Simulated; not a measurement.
# W2Cd2O8, a composed functional +U: a self-consistent calculation at fixed positions

Program: an electronic-structure code (development build), plane waves with its own PAW datasets. The cell is strained, with displaced atoms. It was generated, and needn't be a real material.

## Input

Lengths are in Å, energies in eV and positions fractional. Keys for the starting density, mixing and convergence are left out.

```yaml
crystal:
  lattice:
    - [4.973919, -0.065211, 0.087483]
    - [-0.075982, 5.849824, 0.028838]
    - [-0.044777, 0.026694, 4.947661]
  atoms:
    - { symbol: W, position: [0.012674, 0.166757, 0.254126] }
    - { symbol: W, position: [0.020826, 0.819905, 0.753152] }
    - { symbol: Cd, position: [0.501105, 0.311393, 0.746316] }
    - { symbol: Cd, position: [0.508876, 0.703972, 0.237715] }
    - { symbol: O, position: [0.252774, 0.373458, 0.377328] }
    - { symbol: O, position: [0.75329, 0.386619, 0.116829] }
    - { symbol: O, position: [0.752215, 0.623139, 0.613128] }
    - { symbol: O, position: [0.243303, 0.62373, 0.871074] }
    - { symbol: O, position: [0.202103, 0.088795, 0.952923] }
    - { symbol: O, position: [0.782409, 0.110376, 0.546866] }
    - { symbol: O, position: [0.785737, 0.910647, 0.027661] }
    - { symbol: O, position: [0.210181, 0.901999, 0.438079] }
kpoints:
  mp_grid: { grid: [4, 3, 4], shift: [0.5, 0.5, 0.5] }
magnetization:
  spin_polarized: false
scf:
  occupations: { method: gaussian, width: 0.1662 }
  lower_state_search: "off"
hamiltonian:
  pseudopotentials: { kind: paw }
  xc: { exchange: r2scan, correlation: pbe }
  hubbard: { projectors: atomic, sites: [{ species: W, l: d, u_eff: 3.52 }] }
basis:
  ecutwfc: 500
```

## Result

- Free energy: -41869.7322 eV per cell, -3489.1444 eV per atom (its zero depends on the PAW datasets)
- Energy extrapolated to zero smearing: -41869.7322 eV per cell
- Valence electrons: 116
- k-points at the start of the run: 24
- Spin: not polarised

Electrons near each atom are the smooth valence density's integral over a sphere (radii in Å: W 1.40, Cd 1.40, O 0.95). The spheres may overlap, only waves up to 11 Å⁻¹ are summed, and the values aren't ionic charges.

| Atom | Electrons |
|---|---|
| W 1 | 13.54 |
| W 2 | 13.75 |
| Cd 3 | 18.77 |
| Cd 4 | 18.77 |
| O 5 | 5.80 |
| O 6 | 5.69 |
| O 7 | 5.74 |
| O 8 | 5.88 |
| O 9 | 5.92 |
| O 10 | 5.83 |
| O 11 | 5.87 |
| O 12 | 5.88 |

Eigenvalues of the Hubbard occupation matrices (for one spin):

- W 1 5d: 0.51 0.53 0.56 0.63 0.65
- W 2 5d: 0.52 0.54 0.56 0.64 0.64

Long-wave Fourier components of the smooth valence density, as its integral over the cell times exp(-iG·r), in electrons:

| h k l | d, Å | Re | Im |
|---|---|---|---|
| 0 1 0 | 5.848 | 0.88 | 0.79 |
| 1 0 0 | 4.973 | -7.34 | -0.74 |
| 0 0 1 | 4.947 | 0.92 | 0.24 |
| 1 -1 0 | 3.838 | 21.8 | -1.48 |
| 0 1 1 | 3.797 | 7.30 | 0.29 |
| 0 1 -1 | 3.757 | -6.31 | 4.04 |
| 1 1 0 | 3.741 | 21.9 | -1.64 |
| 1 0 1 | 3.523 | 0.10 | 0.32 |
| 1 0 -1 | 3.492 | -0.58 | 0.01 |
| 1 -1 -1 | 3.033 | -35.6 | 2.86 |
| 1 -1 1 | 3.032 | 37.4 | -0.37 |
| 1 1 1 | 3.003 | -38.3 | 1.70 |
| 1 1 -1 | 2.965 | 37.8 | -3.96 |
| 0 2 0 | 2.924 | -21.7 | 1.16 |

This state isn't known to be the ground state.
